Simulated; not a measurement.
# K2NaF6Mo, r2SCAN: a self-consistent calculation at fixed positions

Program: an electronic-structure code (development build), plane waves with its own PAW datasets. The cell is a slab in vacuum. It was generated, and needn't be a real material.

## Input

Lengths are in Å, energies in eV and positions fractional. Keys for the starting density, mixing and convergence are left out.

```yaml
crystal:
  lattice:
    - [5.978733, 0.0, 0.0]
    - [2.965954, -5.136572, 0.0]
    - [0.0, 0.0, 16.982419]
  atoms:
    - { symbol: K, position: [0.553709, 0.547962, 0.244221] }
    - { symbol: K, position: [0.863402, 0.866048, 0.106503] }
    - { symbol: Na, position: [0.570334, 0.509907, 0.036674] }
    - { symbol: F, position: [0.364031, 0.375033, 0.104772] }
    - { symbol: F, position: [0.543601, 0.021339, 0.249264] }
    - { symbol: F, position: [0.048992, 0.048119, 0.239249] }
    - { symbol: F, position: [0.895554, 0.378063, 0.109592] }
    - { symbol: F, position: [0.072604, 0.513738, 0.239247] }
    - { symbol: F, position: [0.36658, 0.901078, 0.109941] }
    - { symbol: Mo, position: [0.183645, 0.227403, 0.172133] }
kpoints:
  mp_grid: { grid: [4, 4, 1], shift: [0.0, 0.0, 0.0] }
magnetization:
  spin_polarized: true
scf:
  occupations: { method: fermi_dirac }
hamiltonian:
  pseudopotentials: { kind: paw }
  xc: r2scan
basis:
  ecutwfc: 500
```

## Result

- Free energy: -14407.8809 eV per cell, -1440.7881 eV per atom (its zero depends on the PAW datasets)
- Energy extrapolated to zero smearing: -14407.8267 eV per cell
- Valence electrons: 83
- k-points at the start of the run: 10
- Spin: collinear
- Total spin moment of the cell: about 3.0 μB

Electrons near each atom are the smooth valence density's integral over a sphere (radii in Å: K 1.40, Na 1.40, F 0.96, Mo 1.40). The spheres may overlap, only waves up to 11 Å⁻¹ are summed, and the values aren't ionic charges. The spin moments are the program's own, from other spheres that don't overlap.

| Atom | Electrons | Spin moment, μB |
|---|---|---|
| K 1 | 7.79 | 0.00 |
| K 2 | 7.80 | 0.01 |
| Na 3 | 8.39 | 0.01 |
| F 4 | 6.77 | 0.04 |
| F 5 | 6.68 | 0.01 |
| F 6 | 6.74 | 0.06 |
| F 7 | 6.85 | 0.06 |
| F 8 | 6.78 | 0.07 |
| F 9 | 6.77 | 0.04 |
| Mo 10 | 13.34 | 1.24 |

Long-wave Fourier components of the smooth valence density, as the integral over the cell of the density times exp(-iG·r), in electrons:

| h k l | d, Å | Re | Im |
|---|---|---|---|
| 0 0 1 | 16.982 | 39.3 | -62.4 |
| 0 0 2 | 8.491 | -22.2 | -44.8 |
| 0 0 3 | 5.661 | -20.9 | -1.28 |
| 1 0 0 | 5.178 | -2.37 | -8.05 |
| 1 1 0 | 5.157 | -6.28 | -10.9 |
| 0 1 0 | 5.137 | -5.77 | -10.6 |
| 1 0 1 | 4.952 | -12.5 | -4.30 |
| 1 0 -1 | 4.952 | 5.50 | -0.10 |
| 1 1 1 | 4.935 | -7.55 | 3.18 |
| 1 1 -1 | 4.935 | 7.75 | -15.1 |
| 0 1 1 | 4.917 | -16.1 | -4.53 |
| 0 1 -1 | 4.917 | 2.88 | -4.91 |
| 1 0 2 | 4.421 | -15.0 | 6.30 |
| 1 0 -2 | 4.421 | -0.22 | 10.7 |

This state isn't known to be the ground state.
